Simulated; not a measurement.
# Ho2Cl2Li4H4, PBE: a self-consistent calculation at fixed positions

Program: an electronic-structure code (development build), plane waves with its own PAW datasets. The cell is a slab in vacuum. It was generated, and needn't be a real material.

## Input

Lengths are in Å, energies in eV and positions fractional. Keys for the starting density, mixing and convergence are left out.

```yaml
crystal:
  lattice:
    - [3.767078, 0.0, 0.0]
    - [0.129145, -6.418832, 0.0]
    - [0.0, 0.0, 16.021742]
  atoms:
    - { symbol: Ho, position: [0.252471, 0.242136, 0.045677] }
    - { symbol: Ho, position: [0.809109, 0.439649, 0.36529] }
    - { symbol: Cl, position: [0.780033, 0.099148, 0.172322] }
    - { symbol: Cl, position: [0.26949, 0.579614, 0.242329] }
    - { symbol: Li, position: [0.787462, 0.814505, 0.384236] }
    - { symbol: Li, position: [0.218551, 0.865761, 0.040159] }
    - { symbol: H, position: [0.796633, 0.900497, 0.319385] }
    - { symbol: H, position: [0.269375, 0.797545, 0.0964] }
    - { symbol: Li, position: [0.757353, 0.487934, 0.06816] }
    - { symbol: Li, position: [0.298219, 0.179672, 0.348679] }
    - { symbol: H, position: [0.792488, 0.571677, 0.132328] }
    - { symbol: H, position: [0.268541, 0.115187, 0.290682] }
kpoints:
  mp_grid: { grid: [5, 3, 1], shift: [0.5, 0.5, 0.0] }
magnetization:
  spin_polarized: false
scf:
  occupations: { method: fermi_dirac }
  lower_state_search: "off"
hamiltonian:
  pseudopotentials: { kind: paw }
  xc: pbe
basis:
  ecutwfc: 420
```

## Result

- Free energy: -25661.9601 eV per cell, -2138.4967 eV per atom (its zero depends on the PAW datasets)
- Energy extrapolated to zero smearing: -25661.2030 eV per cell
- Valence electrons: 72
- k-points at the start of the run: 8
- Spin: not polarised

Electrons near each atom are the smooth valence density's integral over a sphere (radii in Å: Ho 1.40, Cl 1.28, Li 1.40, H 0.66). The spheres may overlap, only waves up to 11 Å⁻¹ are summed, and the values aren't ionic charges.

| Atom | Electrons |
|---|---|
| Ho 1 | 18.97 |
| Ho 2 | 18.96 |
| Cl 3 | 6.11 |
| Cl 4 | 6.12 |
| Li 5 | 3.19 |
| Li 6 | 3.33 |
| H 7 | 0.66 |
| H 8 | 0.75 |
| Li 9 | 3.40 |
| Li 10 | 3.49 |
| H 11 | 0.67 |
| H 12 | 0.75 |

Long-wave Fourier components of the smooth valence density, as its integral over the cell times exp(-iG·r), in electrons:

| h k l | d, Å | Re | Im |
|---|---|---|---|
| 0 0 1 | 16.022 | 12.1 | -43.6 |
| 0 0 2 | 8.011 | 5.96 | 3.82 |
| 0 1 0 | 6.419 | -14.5 | -23.0 |
| 0 1 1 | 5.958 | 1.66 | -0.76 |
| 0 1 -1 | 5.958 | 20.8 | -23.7 |
| 0 0 3 | 5.341 | 26.2 | -24.3 |
| 0 1 2 | 5.009 | -0.09 | -27.1 |
| 0 1 -2 | 5.009 | 7.18 | 3.44 |
| 0 1 3 | 4.105 | -25.7 | -7.83 |
| 0 1 -3 | 4.105 | 2.66 | -18.2 |
| 0 0 4 | 4.005 | -10.3 | -20.1 |
| 1 0 0 | 3.766 | 6.27 | -1.11 |
| 1 0 1 | 3.666 | 2.74 | -27.1 |
| 1 0 -1 | 3.666 | -8.82 | -18.2 |

This state isn't known to be the ground state.
